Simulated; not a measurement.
# Ca2Ti2N4, PBE with spin-orbit coupling: a self-consistent calculation at fixed positions

Program: an electronic-structure code (development build), plane waves with its own PAW datasets. The cell is strained, with displaced atoms. It was generated, and needn't be a real material.

## Input

Lengths are in Å, energies in eV and positions fractional. Keys for the starting density, mixing and convergence are left out.

```yaml
crystal:
  lattice:
    - [3.86478, -0.029995, -0.053307]
    - [-0.027535, 3.638324, -0.094792]
    - [-0.102145, -0.197862, 7.501355]
  atoms:
    - { symbol: Ca, position: [0.076393, 0.01955, 0.849558] }
    - { symbol: Ca, position: [0.575365, 0.527203, 0.158021] }
    - { symbol: Ti, position: [0.094436, 0.007256, 0.410018], spin: 1, spin_axis: [-0.01361, -0.02637, 0.99956] }
    - { symbol: Ti, position: [0.584859, 0.485372, 0.588623], spin: 1, spin_axis: [-0.01361, -0.02637, 0.99956] }
    - { symbol: "N", position: [0.575195, 0.019324, 0.466427] }
    - { symbol: "N", position: [0.06522, 0.489274, 0.518468] }
    - { symbol: "N", position: [0.115858, 0.019309, 0.173398] }
    - { symbol: "N", position: [0.635173, 0.485941, 0.829535] }
kpoints:
  mp_grid: { grid: [5, 5, 3], shift: [0.5, 0.5, 0.0] }
magnetization:
  noncollinear: true
  spin_orbit: true
scf:
  occupations: { method: fermi_dirac }
hamiltonian:
  pseudopotentials: { kind: paw_fr }
  xc: pbe
basis:
  ecutwfc: 420
```

## Result

- Free energy: -10179.8252 eV per cell, -1272.4782 eV per atom (its zero depends on the PAW datasets)
- Energy extrapolated to zero smearing: -10179.8252 eV per cell
- Valence electrons: 64
- k-points at the start of the run: 75
- Spin: spinor wavefunctions, with every site's spin moment under 0.01 μB

Electrons near each atom are the smooth valence density's integral over a sphere (radii in Å: Ca 1.40, Ti 1.40, N 1.02). The spheres may overlap, only waves up to 11 Å⁻¹ are summed, and the values aren't ionic charges.

| Atom | Electrons |
|---|---|
| Ca 1 | 8.53 |
| Ca 2 | 8.50 |
| Ti 3 | 12.43 |
| Ti 4 | 12.23 |
| N 5 | 5.08 |
| N 6 | 5.07 |
| N 7 | 4.90 |
| N 8 | 4.87 |

Long-wave Fourier components of the smooth valence density, as its integral over the cell times exp(-iG·r), in electrons:

| h k l | d, Å | Re | Im |
|---|---|---|---|
| 0 0 1 | 7.492 | -13.2 | -0.81 |
| 1 0 0 | 3.863 | 0.19 | 0.11 |
| 0 0 2 | 3.746 | 5.61 | 1.11 |
| 0 1 0 | 3.634 | 0.05 | -2.47 |
| 1 0 -1 | 3.474 | 4.66 | 2.02 |
| 1 0 1 | 3.395 | -3.76 | -1.55 |
| 0 1 -1 | 3.340 | -1.21 | 7.77 |
| 0 1 1 | 3.204 | 1.73 | -4.85 |
| 1 0 -2 | 2.728 | -5.96 | -13.5 |
| 0 1 -2 | 2.680 | -1.10 | -18.9 |
| 1 -1 0 | 2.669 | 19.3 | -12.4 |
| 1 0 2 | 2.652 | 6.36 | 12.6 |
| 1 1 0 | 2.626 | 18.0 | -14.2 |
| 0 1 2 | 2.542 | 1.15 | 16.6 |

This state isn't known to be the ground state.
